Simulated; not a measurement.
# Pr2O4, PBE +U: a self-consistent calculation at fixed positions

Program: an electronic-structure code (development build), plane waves with its own PAW datasets. The cell is a known structure type with other elements put in, at an estimated volume. It was generated, and needn't be a real material.

## Input

Lengths are in Å, energies in eV and positions fractional. Keys for the starting density, mixing and convergence are left out.

```yaml
crystal:
  lattice:
    - [2.68217626, 2.68217626, 0.0]
    - [-2.68217626, 2.68217626, 0.0]
    - [0.0, 0.0, 5.36435253]
  atoms:
    - { symbol: Pr, position: [0.0, 0.0, 0.0], spin: 1.0 }
    - { symbol: Pr, position: [0.5, 0.5, 0.5], spin: 1.0 }
    - { symbol: O, position: [0.5, 0.0, 0.25] }
    - { symbol: O, position: [0.0, 0.5, 0.75] }
    - { symbol: O, position: [0.5, 0.0, 0.75] }
    - { symbol: O, position: [0.0, 0.5, 0.25] }
kpoints:
  mp_grid: { grid: [5, 5, 4], shift: [0.0, 0.0, 0.0] }
magnetization:
  spin_polarized: true
scf:
  occupations: { method: fermi_dirac, width: 0.0306 }
hamiltonian:
  pseudopotentials: { kind: paw }
  xc: pbe
  hubbard:
    projectors: all-electron-ortho-atomic
    sites: [{ species: Pr, l: f, u_eff: 2.45 }]
basis:
  ecutwfc: 420
```

## Result

- Free energy: -16145.8313 eV per cell, -2690.9719 eV per atom (its zero depends on the PAW datasets)
- Energy extrapolated to zero smearing: -16145.8313 eV per cell
- Valence electrons: 50
- k-points at the start of the run: 51 (the crystal's symmetry wasn't imposed)
- Spin: collinear
- Total spin moment of the cell: about 2.0 μB

Electrons near each atom are the smooth valence density's integral over a sphere (radii in Å: Pr 1.40, O 0.95). The spheres may overlap, only waves up to 11 Å⁻¹ are summed, and the values aren't ionic charges. The spin moments are the program's own, from other spheres that don't overlap.

| Atom | Electrons | Spin moment, μB |
|---|---|---|
| Pr 1 | 10.55 | 1.06 |
| Pr 2 | 10.55 | 1.06 |
| O 3 | 5.71 | -0.06 |
| O 4 | 5.71 | -0.06 |
| O 5 | 5.71 | -0.06 |
| O 6 | 5.71 | -0.06 |

Long-wave Fourier components of the smooth valence density, as its integral over the cell times exp(-iG·r), in electrons:

| h k l | d, Å | Re | Im |
|---|---|---|---|
| 0 1 1 | 3.097 | 11.6 | 0.00 |
| 0 1 -1 | 3.097 | 11.6 | 0.00 |
| 1 0 1 | 3.097 | 11.6 | 0.00 |
| 1 0 -1 | 3.097 | 11.6 | 0.00 |
| 0 0 2 | 2.682 | -7.54 | 0.00 |
| 1 1 0 | 2.682 | -7.56 | 0.00 |
| 1 -1 0 | 2.682 | -7.56 | 0.00 |
| 1 1 2 | 1.897 | 15.0 | 0.00 |
| 1 1 -2 | 1.897 | 15.0 | 0.00 |
| 1 -1 2 | 1.897 | 15.0 | 0.00 |
| 1 -1 -2 | 1.897 | 15.0 | 0.00 |
| 0 2 0 | 1.897 | 15.0 | 0.00 |
| 2 0 0 | 1.897 | 15.0 | 0.00 |
| 1 2 0 | 1.696 | -0.04 | 0.00 |

This state isn't known to be the ground state. An open f shell has many self-consistent states, and a run often ends in a higher one.
